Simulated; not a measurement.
# Mn2As2, r2SCAN: a self-consistent calculation at fixed positions

Program: an electronic-structure code (development build), plane waves with its own PAW datasets. The cell is a known structure type with other elements put in, at an estimated volume. It was generated, and needn't be a real material.

## Input

Lengths are in Å, energies in eV and positions fractional. Keys for the starting density, mixing and convergence are left out.

```yaml
crystal:
  lattice:
    - [5.18221117, 2.59110558, 2.59110558]
    - [2.59110558, 5.18221117, 2.59110558]
    - [2.59110558, 2.59110558, 5.18221117]
  atoms:
    - { symbol: Mn, position: [0.0, 0.0, 0.0], spin: 4.5 }
    - { symbol: Mn, position: [0.5, 0.5, 0.5], spin: 4.5 }
    - { symbol: As, position: [0.25, 0.25, 0.25] }
    - { symbol: As, position: [0.75, 0.75, 0.75] }
kpoints:
  mp_grid: { grid: [6, 6, 6], shift: [0.5, 0.5, 0.5] }
magnetization:
  spin_polarized: true
scf:
  occupations: { method: fermi_dirac, width: 0.053 }
hamiltonian:
  pseudopotentials: { kind: paw }
  xc: r2scan
basis:
  ecutwfc: 500
```

## Result

- Free energy: -17538.7347 eV per cell, -4384.6837 eV per atom (its zero depends on the PAW datasets)
- Energy extrapolated to zero smearing: -17538.7282 eV per cell
- Valence electrons: 60
- k-points at the start of the run: 28
- Spin: collinear
- Total spin moment of the cell: about 7.9 μB

Electrons near each atom are the smooth valence density's integral over a sphere (radii in Å: Mn 1.40, As 1.40). The spheres may overlap, only waves up to 11 Å⁻¹ are summed, and the values aren't ionic charges. The spin moments are the program's own, from other spheres that don't overlap.

| Atom | Electrons | Spin moment, μB |
|---|---|---|
| Mn 1 | 14.20 | 3.93 |
| Mn 2 | 14.20 | 3.93 |
| As 3 | 14.26 | -0.15 |
| As 4 | 14.26 | -0.15 |

Long-wave Fourier components of the smooth valence density, as its integral over the cell times exp(-iG·r), in electrons:

| h k l | d, Å | Re | Im |
|---|---|---|---|
| 0 1 1 | 2.992 | 0.46 | 0.00 |
| 1 0 1 | 2.992 | 0.46 | 0.00 |
| 1 1 0 | 2.992 | 0.46 | 0.00 |
| 2 2 2 | 2.992 | 0.47 | 0.00 |
| 1 1 2 | 2.591 | 36.8 | 0.00 |
| 1 2 1 | 2.591 | 36.8 | 0.00 |
| 2 1 1 | 2.591 | 36.8 | 0.00 |
| 0 1 -1 | 1.832 | 26.7 | 0.00 |
| 1 0 -1 | 1.832 | 26.7 | 0.00 |
| 1 -1 0 | 1.832 | 26.7 | 0.00 |
| 2 3 3 | 1.832 | 26.7 | 0.00 |
| 3 2 3 | 1.832 | 26.7 | 0.00 |
| 3 3 2 | 1.832 | 26.7 | 0.00 |
| 0 0 2 | 1.562 | 0.56 | 0.00 |

This state isn't known to be the ground state.
